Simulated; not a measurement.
# EuRhHg4Si2, PBE: a self-consistent calculation at fixed positions

Program: an electronic-structure code (development build), plane waves with its own PAW datasets. The cell is a known structure type with other elements put in, then strained and with its atoms displaced. It was generated, and needn't be a real material.

## Input

Lengths are in Å, energies in eV and positions fractional. Keys for the starting density, mixing and convergence are left out.

```yaml
crystal:
  lattice:
    - [4.541599, -0.03129, -0.106179]
    - [-0.03129, 4.594562, 0.013376]
    - [-0.210756, 0.026549, 9.021965]
  atoms:
    - { symbol: Eu, position: [0.001457, 0.99594, 0.487112] }
    - { symbol: Rh, position: [0.024285, 0.991063, 0.990564] }
    - { symbol: Hg, position: [0.970368, 0.502347, 0.157987] }
    - { symbol: Hg, position: [0.503043, 0.040751, 0.186271] }
    - { symbol: Hg, position: [0.968823, 0.499286, 0.825797] }
    - { symbol: Hg, position: [0.544552, 0.016008, 0.835345] }
    - { symbol: Si, position: [0.47744, 0.494322, 0.345163] }
    - { symbol: Si, position: [0.502159, 0.505127, 0.651211] }
kpoints:
  mp_grid: { grid: [4, 4, 2], shift: [0.5, 0.0, 0.0] }
magnetization:
  spin_polarized: false
scf:
  occupations: { method: fermi_dirac }
  lower_state_search: "off"
hamiltonian:
  pseudopotentials: { kind: paw }
  xc: pbe
basis:
  ecutwfc: 420
```

## Result

- Free energy: -71687.2864 eV per cell, -8960.9108 eV per atom (its zero depends on the PAW datasets)
- Energy extrapolated to zero smearing: -71686.7919 eV per cell
- Valence electrons: 122
- k-points at the start of the run: 16
- Spin: not polarised

Electrons near each atom are the smooth valence density's integral over a sphere (radii in Å: Eu 1.40, Rh 1.40, Hg 1.40, Si 1.40). The spheres may overlap, only waves up to 11 Å⁻¹ are summed, and the values aren't ionic charges.

| Atom | Electrons |
|---|---|
| Eu 1 | 14.61 |
| Rh 2 | 16.26 |
| Hg 3 | 18.62 |
| Hg 4 | 18.64 |
| Hg 5 | 18.67 |
| Hg 6 | 18.67 |
| Si 7 | 3.09 |
| Si 8 | 3.04 |

Long-wave Fourier components of the smooth valence density, as its integral over the cell times exp(-iG·r), in electrons:

| h k l | d, Å | Re | Im |
|---|---|---|---|
| 0 0 1 | 9.014 | 32.5 | -0.55 |
| 0 1 0 | 4.594 | 21.3 | -4.42 |
| 1 0 0 | 4.538 | 21.8 | 8.29 |
| 0 0 2 | 4.507 | -9.82 | 4.62 |
| 1 0 -1 | 4.131 | 8.77 | 1.46 |
| 0 1 1 | 4.102 | -0.45 | -3.25 |
| 0 1 -1 | 4.084 | 3.80 | -0.27 |
| 1 0 1 | 3.979 | 1.14 | 5.35 |
| 1 0 -2 | 3.275 | 27.3 | -6.21 |
| 1 -1 0 | 3.250 | -28.1 | -8.50 |
| 0 1 2 | 3.226 | 18.9 | 10.6 |
| 0 1 -2 | 3.209 | 20.9 | -2.90 |
| 1 1 0 | 3.207 | -26.9 | 2.86 |
| 1 0 2 | 3.126 | 21.4 | -6.01 |

This state isn't known to be the ground state.
